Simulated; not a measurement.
# Ag8Ba4, LDA: a self-consistent calculation at fixed positions

Program: an electronic-structure code (development build), plane waves with its own PAW datasets. The cell is disordered. It was generated, and needn't be a real material.

## Input

Lengths are in Å, energies in eV and positions fractional. Keys for the starting density, mixing and convergence are left out.

```yaml
crystal:
  lattice:
    - [6.039163, 0.486786, 0.027194]
    - [0.693736, 7.82982, 0.569521]
    - [-0.417541, -0.178452, 8.005518]
  atoms:
    - { symbol: Ag, position: [0.644334, 0.91533, 0.515468] }
    - { symbol: Ag, position: [0.903103, 0.404353, 0.116161] }
    - { symbol: Ag, position: [0.333819, 0.823019, 0.747762] }
    - { symbol: Ag, position: [0.220445, 0.986034, 0.051568] }
    - { symbol: Ag, position: [0.714533, 0.55821, 0.715298] }
    - { symbol: Ag, position: [0.884806, 0.044802, 0.784262] }
    - { symbol: Ag, position: [0.642512, 0.401871, 0.405295] }
    - { symbol: Ag, position: [0.387227, 0.592749, 0.046939] }
    - { symbol: Ba, position: [0.117745, 0.099385, 0.430849] }
    - { symbol: Ba, position: [0.382788, 0.273004, 0.799073] }
    - { symbol: Ba, position: [0.114803, 0.570204, 0.450005] }
    - { symbol: Ba, position: [0.755052, 0.845312, 0.124442] }
kpoints:
  mp_grid: { grid: [3, 3, 3], shift: [0.0, 0.5, 0.5] }
magnetization:
  spin_polarized: false
scf:
  occupations: { method: gaussian, width: 0.0221 }
  lower_state_search: "off"
hamiltonian:
  pseudopotentials: { kind: paw }
  xc: lda
basis:
  ecutwfc: 420
```

## Result

- Free energy: -82781.3087 eV per cell, -6898.4424 eV per atom (its zero depends on the PAW datasets)
- Energy extrapolated to zero smearing: -82781.3074 eV per cell
- Valence electrons: 192
- k-points at the start of the run: 14
- Spin: not polarised

Electrons near each atom are the smooth valence density's integral over a sphere (radii in Å: Ag 1.40, Ba 1.40). The spheres may overlap, only waves up to 11 Å⁻¹ are summed, and the values aren't ionic charges.

| Atom | Electrons |
|---|---|
| Ag 1 | 18.00 |
| Ag 2 | 17.93 |
| Ag 3 | 18.01 |
| Ag 4 | 18.05 |
| Ag 5 | 17.94 |
| Ag 6 | 18.01 |
| Ag 7 | 17.97 |
| Ag 8 | 17.93 |
| Ba 9 | 7.38 |
| Ba 10 | 7.35 |
| Ba 11 | 7.37 |
| Ba 12 | 7.36 |

Long-wave Fourier components of the smooth valence density, as the integral over the cell of the density times exp(-iG·r), in electrons:

| h k l | d, Å | Re | Im |
|---|---|---|---|
| 0 0 1 | 7.997 | 7.45 | 17.7 |
| 0 1 0 | 7.758 | 0.05 | 14.8 |
| 1 0 0 | 5.963 | -10.9 | 14.6 |
| 0 1 1 | 5.726 | -16.9 | 24.0 |
| 0 1 -1 | 5.422 | 15.0 | -17.7 |
| 1 1 0 | 5.173 | 26.8 | -41.7 |
| 1 0 -1 | 4.918 | 15.5 | -22.1 |
| 1 0 1 | 4.653 | 10.1 | -40.1 |
| 1 -1 0 | 4.380 | -0.11 | 0.80 |
| 1 1 -1 | 4.371 | 15.1 | -25.1 |
| 1 1 1 | 4.317 | 18.5 | -7.72 |
| 0 0 2 | 3.998 | 7.43 | -16.9 |
| 1 -1 -1 | 3.966 | 6.25 | -5.95 |
| 0 2 0 | 3.879 | 50.3 | 21.1 |

This state isn't known to be the ground state.
